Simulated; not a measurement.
# La8Si8, LDA: a self-consistent calculation at fixed positions

Program: an electronic-structure code (development build), plane waves with its own PAW datasets. The cell is a slab in vacuum. It was generated, and needn't be a real material.

## Input

Lengths are in Å, energies in eV and positions fractional. Keys for the starting density, mixing and convergence are left out.

```yaml
crystal:
  lattice:
    - [7.028858, 0.0, 0.0]
    - [2.22496, -8.723532, 0.0]
    - [0.0, 0.0, 17.196506]
  atoms:
    - { symbol: La, position: [0.466046, 0.86066, 0.058828] }
    - { symbol: La, position: [0.762984, 0.002777, 0.233283] }
    - { symbol: La, position: [0.007949, 0.744824, 0.082939] }
    - { symbol: La, position: [0.291763, 0.887211, 0.25991] }
    - { symbol: La, position: [0.143401, 0.340873, 0.018011] }
    - { symbol: La, position: [0.397467, 0.468397, 0.196592] }
    - { symbol: La, position: [0.691445, 0.208544, 0.047475] }
    - { symbol: La, position: [0.954223, 0.326369, 0.214331] }
    - { symbol: Si, position: [0.762363, 0.528048, 0.079926] }
    - { symbol: Si, position: [0.01782, 0.662627, 0.259938] }
    - { symbol: Si, position: [0.367666, 0.17883, 0.157658] }
    - { symbol: Si, position: [0.641883, 0.292667, 0.326717] }
    - { symbol: Si, position: [0.069479, 0.081544, 0.124676] }
    - { symbol: Si, position: [0.358772, 0.190018, 0.293485] }
    - { symbol: Si, position: [0.430979, 0.537521, 0.021868] }
    - { symbol: Si, position: [0.701438, 0.682348, 0.200112] }
kpoints:
  mp_grid: { grid: [3, 2, 1], shift: [0.0, 0.5, 0.0] }
magnetization:
  spin_polarized: false
scf:
  occupations: { method: methfessel_paxton, width: 0.0107 }
  lower_state_search: "off"
hamiltonian:
  pseudopotentials: { kind: paw }
  xc: lda
basis:
  ecutwfc: 420
```

## Result

- Free energy: -53479.2884 eV per cell, -3342.4555 eV per atom (its zero depends on the PAW datasets)
- Energy extrapolated to zero smearing: -53479.2881 eV per cell
- Valence electrons: 120
- k-points at the start of the run: 3
- Spin: not polarised

Electrons near each atom are the smooth valence density's integral over a sphere (radii in Å: La 1.40, Si 1.40). The spheres may overlap, only waves up to 11 Å⁻¹ are summed, and the values aren't ionic charges.

| Atom | Electrons |
|---|---|
| La 1 | 8.24 |
| La 2 | 8.32 |
| La 3 | 8.28 |
| La 4 | 8.25 |
| La 5 | 8.29 |
| La 6 | 8.35 |
| La 7 | 8.29 |
| La 8 | 8.39 |
| Si 9 | 3.42 |
| Si 10 | 3.22 |
| Si 11 | 3.58 |
| Si 12 | 3.09 |
| Si 13 | 3.50 |
| Si 14 | 3.39 |
| Si 15 | 3.22 |
| Si 16 | 3.38 |

Long-wave Fourier components of the smooth valence density, as its integral over the cell times exp(-iG·r), in electrons:

| h k l | d, Å | Re | Im |
|---|---|---|---|
| 0 0 1 | 17.197 | 56.1 | -78.1 |
| 0 1 0 | 8.723 | 0.67 | -8.67 |
| 0 0 2 | 8.598 | -13.3 | -40.9 |
| 0 1 1 | 7.780 | -8.24 | -6.80 |
| 0 1 -1 | 7.780 | -0.49 | 1.40 |
| 1 0 0 | 6.811 | -1.40 | -2.59 |
| 1 0 1 | 6.332 | 0.08 | -0.89 |
| 1 0 -1 | 6.332 | 1.55 | -1.56 |
| 1 1 0 | 6.157 | 0.66 | 2.99 |
| 0 1 2 | 6.124 | -4.17 | 1.44 |
| 0 1 -2 | 6.124 | -8.53 | -2.42 |
| 1 1 1 | 5.797 | -0.77 | -1.80 |
| 1 1 -1 | 5.797 | -4.76 | 3.57 |
| 0 0 3 | 5.732 | 3.95 | 1.71 |

This state isn't known to be the ground state.
